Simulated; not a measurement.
# Cu4Pr2, r2SCAN: a self-consistent calculation at fixed positions

Program: an electronic-structure code (development build), plane waves with its own PAW datasets. The cell is a known structure type with other elements put in, then strained and with its atoms displaced. It was generated, and needn't be a real material.

## Input

Lengths are in Å, energies in eV and positions fractional. Keys for the starting density, mixing and convergence are left out.

```yaml
crystal:
  lattice:
    - [-2.254061, 3.49374, 3.694765]
    - [4.45628, -0.057616, 0.023978]
    - [2.161643, 3.415901, -3.675597]
  atoms:
    - { symbol: Cu, position: [0.232467, 0.207177, 0.870048] }
    - { symbol: Cu, position: [0.65014, 0.214992, 0.273284] }
    - { symbol: Cu, position: [0.781713, 0.853317, 0.099219] }
    - { symbol: Cu, position: [0.359071, 0.829254, 0.705102] }
    - { symbol: Pr, position: [0.803417, 0.546286, 0.73173] }
    - { symbol: Pr, position: [0.225208, 0.505578, 0.274876] }
kpoints:
  mp_grid: { grid: [4, 5, 4], shift: [0.0, 0.0, 0.0] }
magnetization:
  spin_polarized: false
scf:
  occupations: { method: gaussian, width: 0.0151 }
  lower_state_search: standard
hamiltonian:
  pseudopotentials: { kind: paw }
  xc: r2scan
basis:
  ecutwfc: 500
```

## Result

- Free energy: -40420.1611 eV per cell, -6736.6935 eV per atom (its zero depends on the PAW datasets)
- Energy extrapolated to zero smearing: -40420.1596 eV per cell
- Valence electrons: 102
- k-points at the start of the run: 42
- Spin: not polarised

Electrons near each atom are the smooth valence density's integral over a sphere (radii in Å: Cu 1.40, Pr 1.40). The spheres may overlap, only waves up to 11 Å⁻¹ are summed, and the values aren't ionic charges.

| Atom | Electrons |
|---|---|
| Cu 1 | 18.66 |
| Cu 2 | 18.62 |
| Cu 3 | 18.64 |
| Cu 4 | 18.64 |
| Pr 5 | 10.46 |
| Pr 6 | 10.45 |

Long-wave Fourier components of the smooth valence density, as its integral over the cell times exp(-iG·r), in electrons:

| h k l | d, Å | Re | Im |
|---|---|---|---|
| 1 0 0 | 5.062 | -11.2 | -0.04 |
| 0 0 1 | 5.033 | 16.0 | 2.05 |
| 0 1 0 | 3.834 | 10.5 | -1.85 |
| 1 -1 -1 | 3.797 | 18.0 | 0.13 |
| 1 -1 0 | 3.790 | -1.96 | 0.94 |
| 0 1 1 | 3.700 | -2.03 | -0.53 |
| 1 0 -1 | 3.697 | -23.8 | 3.45 |
| 1 0 1 | 3.454 | 38.6 | 3.82 |
| 0 1 -1 | 2.655 | 18.1 | -3.06 |
| 2 -1 -1 | 2.638 | -14.4 | 0.04 |
| 1 1 0 | 2.631 | -10.6 | 3.60 |
| 1 -1 -2 | 2.599 | 18.9 | 0.08 |
| 1 -1 1 | 2.592 | 30.6 | 6.00 |
| 2 -1 0 | 2.588 | 26.2 | 1.24 |

This state isn't known to be the ground state.
